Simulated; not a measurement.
# SnAu3, r2SCAN: a self-consistent calculation at fixed positions

Program: an electronic-structure code (development build), plane waves with its own PAW datasets. The cell is a known structure type with other elements put in, then strained and with its atoms displaced. It was generated, and needn't be a real material.

## Input

Lengths are in Å, energies in eV and positions fractional. Keys for the starting density, mixing and convergence are left out.

```yaml
crystal:
  lattice:
    - [4.272896, 0.018928, -0.00438]
    - [0.018928, 4.234559, -0.028764]
    - [-0.00438, -0.028764, 4.263258]
  atoms:
    - { symbol: Sn, position: [0.0355, 0.041135, 0.030901] }
    - { symbol: Au, position: [0.978146, 0.414648, 0.521117] }
    - { symbol: Au, position: [0.579613, 0.985838, 0.574714] }
    - { symbol: Au, position: [0.546857, 0.45437, 0.02933] }
kpoints:
  mp_grid: { grid: [4, 4, 4], shift: [0.0, 0.5, 0.0] }
magnetization:
  spin_polarized: false
scf:
  occupations: { method: fermi_dirac }
  lower_state_search: "off"
hamiltonian:
  pseudopotentials: { kind: paw }
  xc: r2scan
basis:
  ecutwfc: 500
```

## Result

- Free energy: -45528.0784 eV per cell, -11382.0196 eV per atom (its zero depends on the PAW datasets)
- Energy extrapolated to zero smearing: -45528.0532 eV per cell
- Valence electrons: 71
- k-points at the start of the run: 32
- Spin: not polarised

Electrons near each atom are the smooth valence density's integral over a sphere (radii in Å: Sn 1.40, Au 1.40). The spheres may overlap, only waves up to 11 Å⁻¹ are summed, and the values aren't ionic charges.

| Atom | Electrons |
|---|---|
| Sn 1 | 12.34 |
| Au 2 | 18.03 |
| Au 3 | 17.96 |
| Au 4 | 17.92 |

Long-wave Fourier components of the smooth valence density, as its integral over the cell times exp(-iG·r), in electrons:

| h k l | d, Å | Re | Im |
|---|---|---|---|
| 1 0 0 | 4.273 | -2.42 | 11.1 |
| 0 0 1 | 4.263 | -3.17 | 3.95 |
| 0 1 0 | 4.234 | -2.17 | -13.0 |
| 0 1 -1 | 3.025 | -3.12 | -4.83 |
| 1 1 0 | 3.021 | -0.96 | -6.51 |
| 1 0 -1 | 3.021 | -3.15 | -2.44 |
| 1 0 1 | 3.015 | -8.15 | -7.70 |
| 1 -1 0 | 2.994 | -2.61 | 4.93 |
| 0 1 1 | 2.984 | -4.46 | 4.25 |
| 1 1 -1 | 2.478 | 32.2 | 7.30 |
| 1 -1 1 | 2.460 | 26.3 | -20.9 |
| 1 1 1 | 2.452 | 28.7 | -8.40 |
| 1 -1 -1 | 2.441 | 33.6 | -5.83 |
| 2 0 0 | 2.136 | 23.5 | -11.3 |

This state isn't known to be the ground state.
